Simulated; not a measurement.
# Tl4Se4, a composed functional: a self-consistent calculation at fixed positions

Program: an electronic-structure code (development build), plane waves with its own PAW datasets. The cell is a known structure type with other elements put in, then strained and with its atoms displaced. It was generated, and needn't be a real material.

## Input

Lengths are in Å, energies in eV and positions fractional. Keys for the starting density, mixing and convergence are left out.

```yaml
crystal:
  lattice:
    - [-3.941694, 3.916907, 3.448538]
    - [4.043187, -3.989602, 3.647983]
    - [3.821915, 3.869823, -3.531773]
  atoms:
    - { symbol: Tl, position: [0.774073, 0.216561, 0.505163] }
    - { symbol: Tl, position: [0.224612, 0.708812, 0.475203] }
    - { symbol: Tl, position: [0.306776, 0.288397, 0.022627] }
    - { symbol: Tl, position: [0.740979, 0.752978, 0.971973] }
    - { symbol: Se, position: [0.68514, 0.206788, 0.815005] }
    - { symbol: Se, position: [0.177839, 0.331022, 0.500419] }
    - { symbol: Se, position: [0.254205, 0.813828, 0.141467] }
    - { symbol: Se, position: [0.841632, 0.702809, 0.496685] }
kpoints:
  mp_grid: { grid: [2, 2, 2], shift: [0, 0, 0] }
magnetization:
  spin_polarized: false
scf:
  occupations: { method: fermi_dirac }
hamiltonian:
  pseudopotentials: { kind: paw }
  xc:
    exchange: pbe
    correlation: pbe
    exx: { coeff: 0.492, omega: 0.155 }
basis:
  ecutwfc: 420
```

## Result

The hybrid ran on the mesh above. Its free energy and density were then corrected to a 4×4×4 mesh, by adding the change that a PBE run showed between the two meshes.

- Free energy: -67693.5372 eV per cell, -8461.6922 eV per atom (its zero depends on the PAW datasets)
- Valence electrons: 116
- k-points at the start of the run: 8
- Spin: not polarised

Electrons near each atom are the smooth valence density's integral over a sphere (radii in Å: Tl 1.40, Se 1.40). The spheres may overlap, only waves up to 11 Å⁻¹ are summed, and the values aren't ionic charges.

| Atom | Electrons |
|---|---|
| Tl 1 | 11.50 |
| Tl 2 | 11.42 |
| Tl 3 | 11.15 |
| Tl 4 | 11.17 |
| Se 5 | 15.23 |
| Se 6 | 15.15 |
| Se 7 | 15.05 |
| Se 8 | 15.03 |

Long-wave Fourier components of the smooth valence density, as its integral over the cell times exp(-iG·r), in electrons:

| h k l | d, Å | Re | Im |
|---|---|---|---|
| 1 -1 0 | 5.616 | -9.32 | -2.07 |
| 0 0 1 | 5.449 | -13.7 | 0.82 |
| 0 1 0 | 5.342 | -4.44 | 0.87 |
| 0 1 -1 | 5.296 | -7.35 | 1.90 |
| 1 0 -1 | 5.193 | 3.99 | 2.25 |
| 1 0 0 | 5.190 | 6.83 | -1.31 |
| 1 -1 -1 | 3.930 | 8.63 | -7.21 |
| 1 -1 1 | 3.891 | 3.54 | -9.45 |
| 1 1 -1 | 3.547 | 14.2 | -2.63 |
| 1 -2 0 | 3.221 | -33.0 | -5.85 |
| 1 -2 1 | 3.200 | 37.5 | 8.09 |
| 0 1 1 | 3.134 | 28.7 | 1.61 |
| 2 -1 -1 | 3.132 | -38.8 | -5.36 |
| 2 -1 0 | 3.122 | 16.0 | 2.30 |

This state isn't known to be the ground state.
